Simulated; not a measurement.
# HfLaBr2, r2SCAN: a self-consistent calculation at fixed positions

Program: an electronic-structure code (development build), plane waves with its own PAW datasets. The cell is a known structure type with other elements put in, then strained and with its atoms displaced. It was generated, and needn't be a real material.

## Input

Lengths are in Å, energies in eV and positions fractional. Keys for the starting density, mixing and convergence are left out.

```yaml
crystal:
  lattice:
    - [4.110533, -0.001626, 0.001479]
    - [-2.056675, 3.558454, -0.003526]
    - [-2.053242, 1.181271, 6.928661]
  atoms:
    - { symbol: Hf, position: [0.983428, 0.986861, 0.995994] }
    - { symbol: La, position: [0.453583, 0.464591, 0.543635] }
    - { symbol: Br, position: [0.227768, 0.696203, 0.759855] }
    - { symbol: Br, position: [0.763183, 0.21641, 0.267835] }
kpoints:
  mp_grid: { grid: [5, 5, 3], shift: [0.0, 0.0, 0.5] }
magnetization:
  spin_polarized: false
scf:
  occupations: { method: fermi_dirac }
  lower_state_search: "off"
hamiltonian:
  pseudopotentials: { kind: paw }
  xc: r2scan
basis:
  ecutwfc: 500
```

## Result

- Free energy: -27584.2369 eV per cell, -6896.0592 eV per atom (its zero depends on the PAW datasets)
- Energy extrapolated to zero smearing: -27584.1638 eV per cell
- Valence electrons: 51
- k-points at the start of the run: 38
- Spin: not polarised

Electrons near each atom are the smooth valence density's integral over a sphere (radii in Å: Hf 1.40, La 1.40, Br 1.40). The spheres may overlap, only waves up to 11 Å⁻¹ are summed, and the values aren't ionic charges.

| Atom | Electrons |
|---|---|
| Hf 1 | 23.78 |
| La 2 | 8.43 |
| Br 3 | 6.41 |
| Br 4 | 6.22 |

Long-wave Fourier components of the smooth valence density, as its integral over the cell times exp(-iG·r), in electrons:

| h k l | d, Å | Re | Im |
|---|---|---|---|
| 0 0 1 | 6.930 | 14.9 | 3.08 |
| 1 -1 -1 | 3.509 | 14.0 | -1.84 |
| 0 1 0 | 3.508 | 13.5 | 0.23 |
| 1 0 0 | 3.507 | 14.8 | 0.56 |
| 0 0 2 | 3.465 | 16.2 | -0.46 |
| 1 -1 0 | 3.370 | 16.8 | 2.50 |
| 1 0 -1 | 3.366 | 15.8 | 3.28 |
| 0 1 1 | 3.364 | 16.6 | 0.47 |
| 0 1 -1 | 2.938 | 25.4 | 4.67 |
| 1 0 1 | 2.936 | 26.0 | 1.98 |
| 1 -1 -2 | 2.936 | 25.5 | 1.34 |
| 1 -1 1 | 2.706 | 13.2 | 1.34 |
| 1 0 -2 | 2.704 | 13.7 | -1.71 |
| 0 1 2 | 2.701 | 13.4 | 3.31 |

This state isn't known to be the ground state.
